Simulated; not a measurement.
# NiMn, PBE: a self-consistent calculation at fixed positions

Program: an electronic-structure code (development build), plane waves with its own PAW datasets. The cell is a known structure type with other elements put in, at an estimated volume. It was generated, and needn't be a real material.

## Input

Lengths are in Å, energies in eV and positions fractional. Keys for the starting density, mixing and convergence are left out.

```yaml
crystal:
  lattice:
    - [2.57923571, 0.0, 0.0]
    - [0.0, 2.57923571, 0.0]
    - [0.0, 0.0, 3.64759012]
  atoms:
    - { symbol: Ni, position: [0.0, 0.0, 0.0], spin: 1.36, spin_axis: [-0.91266, -0.21826, 0.34555] }
    - { symbol: Mn, position: [0.5, 0.5, 0.5], spin: 3.07, spin_axis: [-0.80852, 0.38387, -0.44602] }
kpoints:
  mp_grid: { grid: [7, 7, 5], shift: [0.5, 0.5, 0.5] }
magnetization:
  noncollinear: true
  spin_orbit: false
scf:
  occupations: { method: methfessel_paxton, width: 0.1236 }
hamiltonian:
  pseudopotentials: { kind: paw }
  xc: pbe
basis:
  ecutwfc: 420
```

## Result

The moments were held by a constraint that the input above leaves out: spin_locking {"lock_directions": true}.

- Free energy: -9738.3671 eV per cell, -4869.1836 eV per atom (its zero depends on the PAW datasets)
- Energy extrapolated to zero smearing: -9738.3672 eV per cell
- Valence electrons: 33
- k-points at the start of the run: 30
- Spin: spinor wavefunctions
- Total spin moment of the cell: about (-2.6, 1.0, -1.1) μB

Electrons near each atom are the smooth valence density's integral over a sphere (radii in Å: Ni 1.38, Mn 1.40). The spheres may overlap, only waves up to 11 Å⁻¹ are summed, and the values aren't ionic charges. The spin moments are the program's own, under a smooth weight round each atom that overlaps its neighbours', so an atom can show some of a neighbour's spin and they needn't add up to the total.

| Atom | Electrons | Spin moment (x, y, z), μB |
|---|---|---|
| Ni 1 | 17.83 | -0.36, -0.06, 0.10 |
| Mn 2 | 14.71 | -2.13, 1.01, -1.18 |

Long-wave Fourier components of the smooth valence density, as its integral over the cell times exp(-iG·r), in electrons:

| h k l | d, Å | Re | Im |
|---|---|---|---|
| 0 0 1 | 3.648 | 3.21 | 0.00 |
| 0 1 0 | 2.579 | 3.18 | 0.00 |
| 1 0 0 | 2.579 | 3.18 | 0.00 |
| 0 1 1 | 2.106 | 18.7 | 0.00 |
| 0 1 -1 | 2.106 | 18.7 | 0.00 |
| 1 0 1 | 2.106 | 18.7 | 0.00 |
| 1 0 -1 | 2.106 | 18.7 | 0.00 |
| 1 1 0 | 1.824 | 16.4 | 0.00 |
| 1 -1 0 | 1.824 | 16.4 | 0.00 |
| 0 0 2 | 1.824 | 16.4 | 0.00 |
| 1 1 1 | 1.631 | 2.71 | 0.00 |
| 1 1 -1 | 1.631 | 2.71 | 0.00 |
| 1 -1 1 | 1.631 | 2.71 | 0.00 |
| 1 -1 -1 | 1.631 | 2.71 | 0.00 |
